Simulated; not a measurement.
# YbHg2, r2SCAN +U with spin-orbit coupling: a self-consistent calculation at fixed positions

Program: an electronic-structure code (development build), plane waves with its own PAW datasets. The cell is a known structure type with other elements put in, then strained and with its atoms displaced. It was generated, and needn't be a real material.

## Input

Lengths are in Å, energies in eV and positions fractional. Keys for the starting density, mixing and convergence are left out.

```yaml
crystal:
  lattice:
    - [0.007572, 3.361199, 3.20408]
    - [3.217813, 0.012791, 3.198861]
    - [3.204481, 3.342648, 0.026123]
  atoms:
    - { symbol: Yb, position: [0.002604, 0.005134, 0.991594], spin: 1, spin_axis: [0.69202, 0.72186, 0.00564] }
    - { symbol: Hg, position: [0.233169, 0.244514, 0.257501] }
    - { symbol: Hg, position: [0.747007, 0.760768, 0.744622] }
kpoints:
  mp_grid: { grid: [5, 5, 5], shift: [0.5, 0.0, 0.5] }
magnetization:
  noncollinear: true
  spin_orbit: true
scf:
  occupations: { method: fermi_dirac }
hamiltonian:
  pseudopotentials: { kind: paw_fr }
  xc: r2scan
  hubbard:
    projectors: all-electron-ortho-atomic
    sites: [{ species: Yb, l: f, u_eff: 2.37 }]
basis:
  ecutwfc: 500
```

## Result

- Free energy: -41387.6711 eV per cell, -13795.8904 eV per atom (its zero depends on the PAW datasets)
- Energy extrapolated to zero smearing: -41387.6239 eV per cell
- Valence electrons: 64
- k-points at the start of the run: 125
- Spin: spinor wavefunctions, with every site's spin moment under 0.01 μB

Electrons near each atom are the smooth valence density's integral over a sphere (radii in Å: Yb 1.40, Hg 1.40). The spheres may overlap, only waves up to 11 Å⁻¹ are summed, and the values aren't ionic charges.

| Atom | Electrons |
|---|---|
| Yb 1 | 22.35 |
| Hg 2 | 18.82 |
| Hg 3 | 18.82 |

Eigenvalues of the Hubbard occupation matrices (spin and orbital together):

- Yb 1 4f: 0.95 0.95 0.98 0.98 0.98 0.98 0.98 0.98 1.00 1.00 1.00 1.00 1.00 1.00

Long-wave Fourier components of the smooth valence density, as the integral over the cell of the density times exp(-iG·r), in electrons:

| h k l | d, Å | Re | Im |
|---|---|---|---|
| 1 1 1 | 3.765 | 16.9 | 0.01 |
| 1 0 0 | 3.752 | 19.7 | -0.23 |
| 0 1 0 | 3.745 | 19.9 | -0.62 |
| 0 0 1 | 3.724 | 17.1 | 0.98 |
| 1 0 1 | 3.345 | -9.64 | -0.88 |
| 0 1 1 | 3.207 | -9.21 | 0.97 |
| 1 1 0 | 3.188 | -9.02 | -2.03 |
| 2 1 1 | 2.319 | 32.7 | 1.75 |
| 1 -1 0 | 2.317 | 32.8 | 1.72 |
| 1 1 2 | 2.313 | 32.7 | 1.40 |
| 0 1 -1 | 2.297 | 32.4 | -1.35 |
| 1 2 1 | 2.269 | 31.9 | 0.04 |
| 1 0 -1 | 2.254 | 31.7 | 0.34 |
| 2 1 2 | 2.006 | 12.8 | 0.57 |

This state isn't known to be the ground state.
